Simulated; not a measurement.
# Be8, a composed functional: a self-consistent calculation at fixed positions

Program: an electronic-structure code (development build), plane waves with its own PAW datasets. The cell is a slab in vacuum. It was generated, and needn't be a real material.

## Input

Lengths are in Å, energies in eV and positions fractional. Keys for the starting density, mixing and convergence are left out.

```yaml
crystal:
  lattice:
    - [2.253715, 0.0, 0.0]
    - [1.165428, 2.021666, 0.0]
    - [0.0, 0.0, 29.6845287]
  atoms:
    - { symbol: Be, position: [0.332737, 0.303943, 0.28634445] }
    - { symbol: Be, position: [0.421727, 0.263663, 0.40821149] }
    - { symbol: Be, position: [0.479342, 0.186369, 0.53233584] }
    - { symbol: Be, position: [0.503764, 0.192798, 0.65592446] }
    - { symbol: Be, position: [0.693443, 0.671077, 0.34513002] }
    - { symbol: Be, position: [0.79105, 0.655039, 0.46997487] }
    - { symbol: Be, position: [0.84153, 0.511052, 0.59185971] }
    - { symbol: Be, position: [0.903679, 0.445754, 0.71365555] }
kpoints:
  mp_grid: { grid: [9, 9, 1], shift: [0.0, 0.0, 0.0] }
magnetization:
  spin_polarized: false
scf:
  occupations: { method: fermi_dirac, width: 0.0209 }
  lower_state_search: "off"
hamiltonian:
  pseudopotentials: { kind: paw }
  xc: { exchange: rpw86, correlation: pbe }
efield:
  axis: 3
  dipole_correction: true
  amplitude: 0.163
basis:
  ecutwfc: 420
```

## Result

- Free energy: -756.4963 eV per cell, -94.5620 eV per atom (its zero depends on the PAW datasets)
- Energy extrapolated to zero smearing: -756.4949 eV per cell
- Valence electrons: 16
- k-points at the start of the run: 41
- Spin: not polarised

Electrons near each atom are the smooth valence density's integral over a sphere (radii in Å: Be 1.31). The spheres may overlap, only waves up to 11 Å⁻¹ are summed, and the values aren't ionic charges.

| Atom | Electrons |
|---|---|
| Be 1 | 2.05 |
| Be 2 | 2.24 |
| Be 3 | 2.30 |
| Be 4 | 2.31 |
| Be 5 | 2.30 |
| Be 6 | 2.26 |
| Be 7 | 2.27 |
| Be 8 | 2.08 |

Long-wave Fourier components of the smooth valence density, as its integral over the cell times exp(-iG·r), in electrons:

| h k l | d, Å | Re | Im |
|---|---|---|---|
| 0 0 1 | 29.684 | -10.3 | 0.03 |
| 0 0 2 | 14.842 | 0.22 | -0.05 |
| 0 0 3 | 9.895 | 3.37 | 0.04 |
| 0 0 4 | 7.421 | -0.27 | -0.03 |
| 0 0 5 | 5.937 | -1.99 | 0.06 |
| 0 0 6 | 4.947 | 0.45 | -0.10 |
| 0 0 7 | 4.241 | 1.27 | 0.08 |
| 0 0 8 | 3.711 | -0.69 | 0.00 |
| 0 0 9 | 3.298 | -0.46 | -0.07 |
| 0 0 10 | 2.969 | 0.34 | 0.08 |
| 0 0 11 | 2.699 | 0.28 | -0.05 |
| 0 0 12 | 2.474 | -0.20 | 0.03 |
| 0 0 13 | 2.283 | -0.22 | -0.03 |
| 0 0 14 | 2.120 | 0.21 | 0.02 |

This state isn't known to be the ground state.
